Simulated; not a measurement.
# BaAs2Ni2F8, revPBE +U: a self-consistent calculation at fixed positions

Program: an electronic-structure code (development build), plane waves with its own PAW datasets. The cell is a known structure type with other elements put in, at an estimated volume. It was generated, and needn't be a real material.

## Input

Lengths are in Å, energies in eV and positions fractional. Keys for the starting density, mixing and convergence are left out.

```yaml
crystal:
  lattice:
    - [5.244415, 0.0, 0.0]
    - [-2.622208, 4.541801, 0.0]
    - [-2.622208, 1.513934, 8.346521]
  atoms:
    - { symbol: Ba, position: [0.0, 0.0, 0.0] }
    - { symbol: As, position: [0.427, 0.573, 0.281] }
    - { symbol: As, position: [0.573, 0.427, 0.719] }
    - { symbol: Ni, position: [0.167, 0.833, 0.501] }
    - { symbol: Ni, position: [0.833, 0.167, 0.499] }
    - { symbol: F, position: [0.355, 0.645, 0.065] }
    - { symbol: F, position: [0.645, 0.355, 0.935] }
    - { symbol: F, position: [0.441, 0.215, 0.339] }
    - { symbol: F, position: [0.785, 0.887, 0.339] }
    - { symbol: F, position: [0.113, 0.559, 0.339] }
    - { symbol: F, position: [0.559, 0.785, 0.661] }
    - { symbol: F, position: [0.215, 0.113, 0.661] }
    - { symbol: F, position: [0.887, 0.441, 0.661] }
kpoints:
  mp_grid: { grid: [4, 4, 2], shift: [0.0, 0.0, 0.5] }
magnetization:
  spin_polarized: false
scf:
  occupations: { method: fermi_dirac }
  lower_state_search: "off"
hamiltonian:
  pseudopotentials: { kind: paw }
  xc: revpbe
  hubbard:
    projectors: all-electron-ortho-atomic
    sites: [{ species: Ni, l: d, u: 7.41, j: 0.88 }]
basis:
  ecutwfc: 420
```

## Result

- Free energy: -33829.0869 eV per cell, -2602.2375 eV per atom (its zero depends on the PAW datasets)
- Energy extrapolated to zero smearing: -33828.9504 eV per cell
- Valence electrons: 132
- k-points at the start of the run: 16
- Spin: not polarised

Electrons near each atom are the smooth valence density's integral over a sphere (radii in Å: Ba 1.40, As 1.40, Ni 1.38, F 0.96). The spheres may overlap, only waves up to 11 Å⁻¹ are summed, and the values aren't ionic charges.

| Atom | Electrons |
|---|---|
| Ba 1 | 7.30 |
| As 2 | 15.28 |
| As 3 | 15.28 |
| Ni 4 | 17.44 |
| Ni 5 | 17.44 |
| F 6 | 6.76 |
| F 7 | 6.76 |
| F 8 | 6.75 |
| F 9 | 6.75 |
| F 10 | 6.75 |
| F 11 | 6.75 |
| F 12 | 6.75 |
| F 13 | 6.75 |

Eigenvalues of the Hubbard occupation matrices (for one spin):

- Ni 4 3d: 0.80 0.87 0.98 0.98 0.98
- Ni 5 3d: 0.80 0.87 0.98 0.98 0.98

Long-wave Fourier components of the smooth valence density, as its integral over the cell times exp(-iG·r), in electrons:

| h k l | d, Å | Re | Im |
|---|---|---|---|
| 0 0 1 | 8.347 | -41.0 | 0.00 |
| 0 1 0 | 4.469 | -7.20 | 0.00 |
| 1 0 0 | 4.469 | -7.20 | 0.00 |
| 1 -1 -1 | 4.469 | -7.20 | 0.00 |
| 0 1 1 | 4.269 | 1.06 | 0.00 |
| 1 -1 0 | 4.269 | 1.05 | 0.00 |
| 1 0 -1 | 4.269 | 1.05 | 0.00 |
| 0 0 2 | 4.173 | 6.97 | 0.00 |
| 0 1 -1 | 3.676 | -26.9 | 0.00 |
| 1 0 1 | 3.676 | -26.9 | 0.00 |
| 1 -1 -2 | 3.676 | -26.9 | 0.00 |
| 0 1 2 | 3.364 | 34.0 | 0.00 |
| 1 0 -2 | 3.364 | 34.0 | 0.00 |
| 1 -1 1 | 3.364 | 34.0 | 0.00 |

This state isn't known to be the ground state.
